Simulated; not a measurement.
# B2Tb3La, a composed functional: a self-consistent calculation at fixed positions

Program: an electronic-structure code (development build), plane waves with its own PAW datasets. The cell is a known structure type with other elements put in, at an estimated volume. It was generated, and needn't be a real material.

## Input

Lengths are in Å, energies in eV and positions fractional. Keys for the starting density, mixing and convergence are left out.

```yaml
crystal:
  lattice:
    - [3.166469, 5.484482, 0.0]
    - [-3.166469, 5.484482, 0.0]
    - [0.0, 0.0, 3.396398]
  atoms:
    - { symbol: B, position: [0.3333, 0.3334, 0.0] }
    - { symbol: B, position: [0.6666, 0.6667, 0.0] }
    - { symbol: Tb, position: [0.5, 0.5, 0.5] }
    - { symbol: Tb, position: [0.5, 0.0, 0.5] }
    - { symbol: Tb, position: [0.0, 0.5, 0.5] }
    - { symbol: La, position: [0.0, 0.0, 0.0] }
kpoints:
  mp_grid: { grid: [4, 4, 5], shift: [0.0, 0.0, 0.0] }
magnetization:
  spin_polarized: false
scf:
  occupations: { method: fermi_dirac, width: 0.0211 }
  lower_state_search: "off"
hamiltonian:
  pseudopotentials: { kind: paw }
  xc:
    exchange: { pbe: { weight: 1.0, kappa: 0.571, mu: 0.1645 } }
    correlation: pbesol
basis:
  ecutwfc: 420
```

## Result

- Free energy: -36143.7943 eV per cell, -6023.9657 eV per atom (its zero depends on the PAW datasets)
- Energy extrapolated to zero smearing: -36143.7176 eV per cell
- Valence electrons: 74
- k-points at the start of the run: 21
- Spin: not polarised

Electrons near each atom are the smooth valence density's integral over a sphere (radii in Å: B 1.15, Tb 1.40, La 1.40). The spheres may overlap, only waves up to 11 Å⁻¹ are summed, and the values aren't ionic charges.

| Atom | Electrons |
|---|---|
| B 1 | 2.76 |
| B 2 | 2.76 |
| Tb 3 | 17.20 |
| Tb 4 | 17.19 |
| Tb 5 | 17.19 |
| La 6 | 8.31 |

Long-wave Fourier components of the smooth valence density, as its integral over the cell times exp(-iG·r), in electrons:

| h k l | d, Å | Re | Im |
|---|---|---|---|
| 0 1 0 | 5.484 | -10.7 | 0.00 |
| 1 0 0 | 5.484 | -10.7 | 0.00 |
| 1 1 0 | 5.484 | -10.7 | 0.00 |
| 0 0 1 | 3.396 | -29.9 | 0.00 |
| 1 -1 0 | 3.167 | -4.53 | 0.00 |
| 1 2 0 | 3.167 | -4.53 | 0.00 |
| 2 1 0 | 3.167 | -4.53 | 0.00 |
| 0 1 1 | 2.888 | 13.7 | 0.00 |
| 0 1 -1 | 2.888 | 13.7 | 0.00 |
| 1 0 1 | 2.888 | 13.7 | 0.00 |
| 1 0 -1 | 2.888 | 13.7 | 0.00 |
| 1 1 1 | 2.888 | 13.7 | 0.00 |
| 1 1 -1 | 2.888 | 13.7 | 0.00 |
| 0 2 0 | 2.742 | 34.6 | 0.00 |

This state isn't known to be the ground state.
